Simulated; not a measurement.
# Cd4As6I2, PBE +U: a self-consistent calculation at fixed positions

Program: an electronic-structure code (development build), plane waves with its own PAW datasets. The cell matches entry 9011252 of the Crystallography Open Database, at 0.979 times its volume per atom.

## Input

Lengths are in Å, energies in eV and positions fractional. Keys for the starting density, mixing and convergence are left out.

```yaml
crystal:
  lattice:
    - [4.187662, 4.762497, 0.0]
    - [4.187662, -4.762497, 0.0]
    - [1.45903, 0.0, -7.75881]
  atoms:
    - { symbol: Cd, position: [0.3895, 0.1007, 0.71] }
    - { symbol: Cd, position: [0.8993, 0.6105, 0.79] }
    - { symbol: Cd, position: [0.6105, 0.8993, 0.29] }
    - { symbol: Cd, position: [0.1007, 0.3895, 0.21] }
    - { symbol: As, position: [0.1715, 0.0771, 0.0307] }
    - { symbol: As, position: [0.9229, 0.8285, 0.4693] }
    - { symbol: As, position: [0.8285, 0.9229, 0.9693] }
    - { symbol: As, position: [0.0771, 0.1715, 0.5307] }
    - { symbol: As, position: [0.7905, 0.2095, 0.75] }
    - { symbol: As, position: [0.2095, 0.7905, 0.25] }
    - { symbol: I, position: [0.3736, 0.6264, 0.75] }
    - { symbol: I, position: [0.6264, 0.3736, 0.25] }
kpoints:
  mp_grid: { grid: [3, 3, 3], shift: [0.5, 0.5, 0.0] }
magnetization:
  spin_polarized: false
scf:
  occupations: { method: gaussian, width: 0.1792 }
  lower_state_search: "off"
hamiltonian:
  pseudopotentials: { kind: paw }
  xc: pbe
  hubbard:
    projectors: all-electron-ortho-atomic
    sites: [{ species: I, l: p, u_eff: 6.08 }]
total_charge: 1
basis:
  ecutwfc: 420
```

## Result

- Free energy: -77189.7389 eV per cell, -6432.4782 eV per atom (its zero depends on the PAW datasets)
- Energy extrapolated to zero smearing: -77189.6929 eV per cell
- Valence electrons: 203
- k-points at the start of the run: 10
- Spin: not polarised

Electrons near each atom are the smooth valence density's integral over a sphere (radii in Å: Cd 1.40, As 1.40, I 1.40). The spheres may overlap, only waves up to 11 Å⁻¹ are summed, and the values aren't ionic charges.

| Atom | Electrons |
|---|---|
| Cd 1 | 18.70 |
| Cd 2 | 18.70 |
| Cd 3 | 18.70 |
| Cd 4 | 18.70 |
| As 5 | 14.10 |
| As 6 | 14.10 |
| As 7 | 14.10 |
| As 8 | 14.10 |
| As 9 | 14.13 |
| As 10 | 14.13 |
| I 11 | 15.19 |
| I 12 | 15.19 |

Eigenvalues of the Hubbard occupation matrices (for one spin):

- I 11 5p: 0.94 0.94 0.97
- I 12 5p: 0.94 0.94 0.97

Long-wave Fourier components of the smooth valence density, as its integral over the cell times exp(-iG·r), in electrons:

| h k l | d, Å | Re | Im |
|---|---|---|---|
| 0 1 0 | 6.228 | 23.6 | 0.00 |
| 1 0 0 | 6.228 | 23.6 | 0.00 |
| 0 1 1 | 5.227 | 2.10 | 0.00 |
| 1 0 1 | 5.227 | -2.10 | 0.00 |
| 1 -1 0 | 4.763 | 3.10 | 0.00 |
| 0 1 -1 | 4.556 | -8.10 | 0.00 |
| 1 0 -1 | 4.556 | 8.10 | 0.00 |
| 1 1 0 | 4.115 | -13.6 | 0.00 |
| 1 -1 1 | 4.059 | 17.6 | 0.00 |
| 1 -1 -1 | 4.059 | -17.6 | 0.00 |
| 0 0 2 | 3.879 | -59.1 | 0.00 |
| 0 1 2 | 3.521 | 8.64 | 0.00 |
| 1 0 2 | 3.521 | 8.64 | 0.00 |
| 1 1 2 | 3.126 | -9.99 | 0.00 |

This state isn't known to be the ground state.
